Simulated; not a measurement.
# I2H2Cl2, a composed functional: a self-consistent calculation at fixed positions

Program: an electronic-structure code (development build), plane waves with its own PAW datasets. The cell is a known structure type with other elements put in, at an estimated volume. It was generated, and needn't be a real material.

## Input

Lengths are in Å, energies in eV and positions fractional. Keys for the starting density, mixing and convergence are left out.

```yaml
crystal:
  lattice:
    - [4.054307, 0.0, 0.0]
    - [0.0, 3.513732, 0.0]
    - [0.0, 0.0, 8.058745]
  atoms:
    - { symbol: I, position: [0.0, 0.5, 0.121] }
    - { symbol: I, position: [0.5, 0.0, 0.879] }
    - { symbol: H, position: [0.0, 0.0, 0.97] }
    - { symbol: H, position: [0.5, 0.5, 0.03] }
    - { symbol: Cl, position: [0.0, 0.0, 0.345] }
    - { symbol: Cl, position: [0.5, 0.5, 0.655] }
kpoints:
  mp_grid: { grid: [3, 3, 1], shift: [0, 0, 0] }
magnetization:
  spin_polarized: false
scf:
  occupations: { method: fermi_dirac, width: 0.134 }
hamiltonian:
  pseudopotentials: { kind: paw }
  xc:
    exchange: hjs_pbesol
    correlation: pbesol
    exx: { coeff: 0.181, omega: 0.166 }
basis:
  ecutwfc: 420
```

## Result

The hybrid ran on the mesh above. Its free energy and density were then corrected to a 5×5×3 mesh, by adding the change that a PBEsol run showed between the two meshes.

- Free energy: -17059.0222 eV per cell, -2843.1704 eV per atom (its zero depends on the PAW datasets)
- Valence electrons: 50
- k-points at the start of the run: 4
- Spin: not polarised

Electrons near each atom are the smooth valence density's integral over a sphere (radii in Å: I 1.40, H 0.66, Cl 1.28). The spheres may overlap, only waves up to 11 Å⁻¹ are summed, and the values aren't ionic charges.

| Atom | Electrons |
|---|---|
| I 1 | 15.16 |
| I 2 | 15.16 |
| H 3 | 0.57 |
| H 4 | 0.57 |
| Cl 5 | 6.22 |
| Cl 6 | 6.22 |

Long-wave Fourier components of the smooth valence density, as its integral over the cell times exp(-iG·r), in electrons:

| h k l | d, Å | Re | Im |
|---|---|---|---|
| 0 0 1 | 8.059 | 17.1 | 0.00 |
| 0 0 2 | 4.029 | -0.75 | 0.00 |
| 1 0 1 | 3.622 | 0.00 | -22.7 |
| 1 0 -1 | 3.622 | 0.00 | 22.7 |
| 0 1 1 | 3.221 | 0.00 | 8.53 |
| 0 1 -1 | 3.221 | 0.00 | -8.53 |
| 1 0 2 | 2.858 | 0.00 | -12.9 |
| 1 0 -2 | 2.858 | 0.00 | 12.9 |
| 0 0 3 | 2.686 | -5.12 | 0.00 |
| 1 1 0 | 2.655 | -11.1 | 0.00 |
| 1 -1 0 | 2.655 | -11.1 | 0.00 |
| 0 1 2 | 2.648 | 0.00 | 23.7 |
| 0 1 -2 | 2.648 | 0.00 | -23.7 |
| 1 1 1 | 2.522 | -14.2 | 0.00 |

This state isn't known to be the ground state.
